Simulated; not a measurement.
# K2TeBr6Cl, PBE: a self-consistent calculation at fixed positions

Program: an electronic-structure code (development build), plane waves with its own PAW datasets. The cell is a crystal's, with a point defect. It was generated, and needn't be a real material.

## Input

Lengths are in Å, energies in eV and positions fractional. Keys for the starting density, mixing and convergence are left out.

```yaml
crystal:
  lattice:
    - [0.036909, 5.146383, 5.378072]
    - [5.327651, -0.175582, 5.590563]
    - [5.301856, 5.333079, -0.149787]
  atoms:
    - { symbol: K, position: [0.263639, 0.246503, 0.240902] }
    - { symbol: K, position: [0.7695, 0.745206, 0.749884] }
    - { symbol: Te, position: [0.987329, 0.007924, 0.985741] }
    - { symbol: Br, position: [0.742589, 0.249017, 0.255324] }
    - { symbol: Br, position: [0.2451, 0.766199, 0.217305] }
    - { symbol: Br, position: [0.263775, 0.738383, 0.754235] }
    - { symbol: Br, position: [0.769376, 0.240861, 0.752208] }
    - { symbol: Br, position: [0.23746, 0.222853, 0.757099] }
    - { symbol: Br, position: [0.756541, 0.736354, 0.252718] }
    - { symbol: Cl, position: [0.522822, 0.429976, 0.554802] }
kpoints:
  mp_grid: { grid: [3, 3, 3], shift: [0.0, 0.5, 0.5] }
magnetization:
  spin_polarized: true
scf:
  occupations: { method: fermi_dirac }
hamiltonian:
  pseudopotentials: { kind: paw }
  xc: pbe
total_charge: -1
basis:
  ecutwfc: 420
```

## Result

- Free energy: -27835.6154 eV per cell, -2783.5615 eV per atom (its zero depends on the PAW datasets)
- Energy extrapolated to zero smearing: -27835.6149 eV per cell
- Valence electrons: 84
- k-points at the start of the run: 14
- Spin: collinear, with every site's spin moment under 0.01 μB

Electrons near each atom are the smooth valence density's integral over a sphere (radii in Å: K 1.40, Te 1.40, Br 1.40, Cl 1.28). The spheres may overlap, only waves up to 11 Å⁻¹ are summed, and the values aren't ionic charges.

| Atom | Electrons |
|---|---|
| K 1 | 7.78 |
| K 2 | 7.78 |
| Te 3 | 14.23 |
| Br 4 | 6.14 |
| Br 5 | 6.17 |
| Br 6 | 6.14 |
| Br 7 | 6.34 |
| Br 8 | 6.15 |
| Br 9 | 6.10 |
| Cl 10 | 6.36 |

Long-wave Fourier components of the smooth valence density, as its integral over the cell times exp(-iG·r), in electrons:

| h k l | d, Å | Re | Im |
|---|---|---|---|
| 0 1 0 | 6.377 | 9.23 | -3.03 |
| 0 0 1 | 6.338 | 9.82 | 3.20 |
| 1 1 1 | 6.114 | 9.46 | 2.04 |
| 1 0 0 | 6.059 | 8.67 | 1.83 |
| 1 1 0 | 5.550 | 15.6 | 1.09 |
| 1 0 1 | 5.319 | 14.7 | -0.57 |
| 0 1 1 | 5.296 | 15.2 | 1.99 |
| 0 1 -1 | 3.974 | 18.5 | 1.96 |
| 1 2 1 | 3.854 | 19.4 | 0.08 |
| 1 0 -1 | 3.809 | 19.1 | -2.38 |
| 1 1 2 | 3.758 | 18.9 | 0.33 |
| 1 -1 0 | 3.748 | 18.4 | -2.79 |
| 2 1 1 | 3.718 | 19.0 | -1.59 |
| 1 2 0 | 3.393 | 6.69 | -3.30 |

This state isn't known to be the ground state.
